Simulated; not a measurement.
# Mn3CdN, r2SCAN +U with spin-orbit coupling: a self-consistent calculation at fixed positions

Program: an electronic-structure code (development build), plane waves with its own PAW datasets. The cell is a known structure type with other elements put in, then strained and with its atoms displaced. It was generated, and needn't be a real material.

## Input

Lengths are in Å, energies in eV and positions fractional. Keys for the starting density, mixing and convergence are left out.

```yaml
crystal:
  lattice:
    - [4.044772, 0.084753, -0.045504]
    - [0.084753, 4.118708, 0.00685]
    - [-0.045504, 0.00685, 4.15675]
  atoms:
    - { symbol: Mn, position: [0.971162, 0.49195, 0.498893], spin: 4.5, spin_axis: [-0.01095, 0.00165, 0.99994] }
    - { symbol: Mn, position: [0.485588, 0.994082, 0.473658], spin: -4.5, spin_axis: [-0.01095, 0.00165, 0.99994] }
    - { symbol: Mn, position: [0.497993, 0.486396, 0.006446], spin: 4.5, spin_axis: [-0.01095, 0.00165, 0.99994] }
    - { symbol: Cd, position: [0.015366, 0.977866, 0.971384] }
    - { symbol: "N", position: [0.517235, 0.488618, 0.532104] }
kpoints:
  mp_grid: { grid: [5, 5, 4], shift: [0.0, 0.0, 0.0] }
magnetization:
  noncollinear: true
  spin_orbit: true
scf:
  occupations: { method: fermi_dirac }
hamiltonian:
  pseudopotentials: { kind: paw_fr }
  xc: r2scan
  hubbard:
    projectors: all-electron-ortho-atomic
    sites: [{ species: Mn, l: d, u_eff: 2.26 }]
basis:
  ecutwfc: 500
```

## Result

- Free energy: -20351.8094 eV per cell, -4070.3619 eV per atom (its zero depends on the PAW datasets)
- Energy extrapolated to zero smearing: -20351.7762 eV per cell
- Valence electrons: 70
- k-points at the start of the run: 100
- Spin: spinor wavefunctions
- Total spin moment of the cell: about (0.0, 0.0, 3.8) μB

Electrons near each atom are the smooth valence density's integral over a sphere (radii in Å: Mn 1.40, Cd 1.40, N 1.02). The spheres may overlap, only waves up to 11 Å⁻¹ are summed, and the values aren't ionic charges. The spin moments are the program's own, under a smooth weight round each atom that overlaps its neighbours', so an atom can show some of a neighbour's spin and they needn't add up to the total.

| Atom | Electrons | Spin moment (x, y, z), μB |
|---|---|---|
| Mn 1 | 14.62 | -0.04, 0.01, 3.73 |
| Mn 2 | 14.39 | 0.04, -0.01, -3.86 |
| Mn 3 | 14.42 | -0.04, 0.01, 3.80 |
| Cd 4 | 19.02 | 0.00, 0.00, -0.04 |
| N 5 | 5.11 | 0.00, 0.00, 0.28 |

Eigenvalues of the Hubbard occupation matrices (spin and orbital together):

- Mn 1 3d: 0.07 0.10 0.12 0.17 0.26 0.87 0.98 0.98 0.99 0.99
- Mn 2 3d: 0.09 0.09 0.10 0.10 0.25 0.92 0.98 0.98 0.98 0.99
- Mn 3 3d: 0.05 0.10 0.11 0.18 0.23 0.90 0.98 0.98 0.99 0.99

Long-wave Fourier components of the smooth valence density, as its integral over the cell times exp(-iG·r), in electrons:

| h k l | d, Å | Re | Im |
|---|---|---|---|
| 0 0 1 | 4.156 | -0.18 | 1.12 |
| 0 1 0 | 4.116 | -0.23 | 0.73 |
| 1 0 0 | 4.041 | -0.34 | -0.15 |
| 1 1 0 | 2.946 | 6.74 | -2.24 |
| 0 1 1 | 2.930 | 5.92 | 1.77 |
| 1 0 -1 | 2.930 | 6.01 | -6.40 |
| 0 1 -1 | 2.919 | 6.40 | 0.86 |
| 1 0 1 | 2.866 | 5.92 | 0.98 |
| 1 -1 0 | 2.826 | 5.86 | -6.19 |
| 1 1 -1 | 2.418 | 34.8 | 0.87 |
| 1 1 1 | 2.388 | 34.0 | 8.28 |
| 1 -1 -1 | 2.357 | 33.4 | -4.69 |
| 1 -1 1 | 2.317 | 33.8 | 2.48 |
| 0 0 2 | 2.078 | 34.2 | 4.51 |

This state isn't known to be the ground state.
